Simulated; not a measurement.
# Mo2Co6, PBE: a self-consistent calculation at fixed positions

Program: an electronic-structure code (development build), plane waves with its own PAW datasets. The cell is strained, with displaced atoms. It was generated, and needn't be a real material.

## Input

Lengths are in Å, energies in eV and positions fractional. Keys for the starting density, mixing and convergence are left out.

```yaml
crystal:
  lattice:
    - [5.196132, -0.027971, 0.050256]
    - [-2.62229, 4.771175, -0.187695]
    - [0.040332, -0.150645, 4.135496]
  atoms:
    - { symbol: Mo, position: [0.291987, 0.691106, 0.29423] }
    - { symbol: Mo, position: [0.691653, 0.357579, 0.728746] }
    - { symbol: Co, position: [0.795033, 0.704395, 0.23248] }
    - { symbol: Co, position: [0.156109, 0.839202, 0.76862] }
    - { symbol: Co, position: [0.287283, 0.151176, 0.240617] }
    - { symbol: Co, position: [0.147146, 0.304411, 0.726041] }
    - { symbol: Co, position: [0.858418, 0.140445, 0.249891] }
    - { symbol: Co, position: [0.675603, 0.8256, 0.814024] }
kpoints:
  mp_grid: { grid: [4, 4, 4], shift: [0.0, 0.0, 0.0] }
magnetization:
  spin_polarized: false
scf:
  occupations: { method: fermi_dirac }
  lower_state_search: "off"
hamiltonian:
  pseudopotentials: { kind: paw }
  xc: pbe
basis:
  ecutwfc: 420
```

## Result

- Free energy: -40666.7082 eV per cell, -5083.3385 eV per atom (its zero depends on the PAW datasets)
- Energy extrapolated to zero smearing: -40666.5273 eV per cell
- Valence electrons: 130
- k-points at the start of the run: 36
- Spin: not polarised

Electrons near each atom are the smooth valence density's integral over a sphere (radii in Å: Mo 1.40, Co 1.39). The spheres may overlap, only waves up to 11 Å⁻¹ are summed, and the values aren't ionic charges.

| Atom | Electrons |
|---|---|
| Mo 1 | 12.69 |
| Mo 2 | 12.58 |
| Co 3 | 17.26 |
| Co 4 | 17.09 |
| Co 5 | 17.00 |
| Co 6 | 16.92 |
| Co 7 | 17.17 |
| Co 8 | 17.13 |

Long-wave Fourier components of the smooth valence density, as its integral over the cell times exp(-iG·r), in electrons:

| h k l | d, Å | Re | Im |
|---|---|---|---|
| 0 1 0 | 4.748 | 13.0 | 4.16 |
| 1 -1 0 | 4.576 | 16.1 | 3.29 |
| 1 0 0 | 4.540 | 13.9 | 0.07 |
| 0 0 1 | 4.127 | 3.50 | -1.01 |
| 0 1 -1 | 3.229 | 9.36 | 13.6 |
| 1 -1 1 | 3.145 | 4.22 | -6.31 |
| 1 0 -1 | 3.080 | -6.68 | 6.59 |
| 1 0 1 | 3.028 | 3.91 | 6.40 |
| 0 1 1 | 3.012 | 0.79 | 0.87 |
| 1 -1 -1 | 2.991 | 6.49 | 5.01 |
| 1 -2 0 | 2.715 | -6.76 | 2.95 |
| 1 1 0 | 2.692 | -9.12 | -8.95 |
| 2 -1 0 | 2.598 | -11.7 | 11.3 |
| 0 2 0 | 2.374 | -39.8 | 0.37 |

This state isn't known to be the ground state.
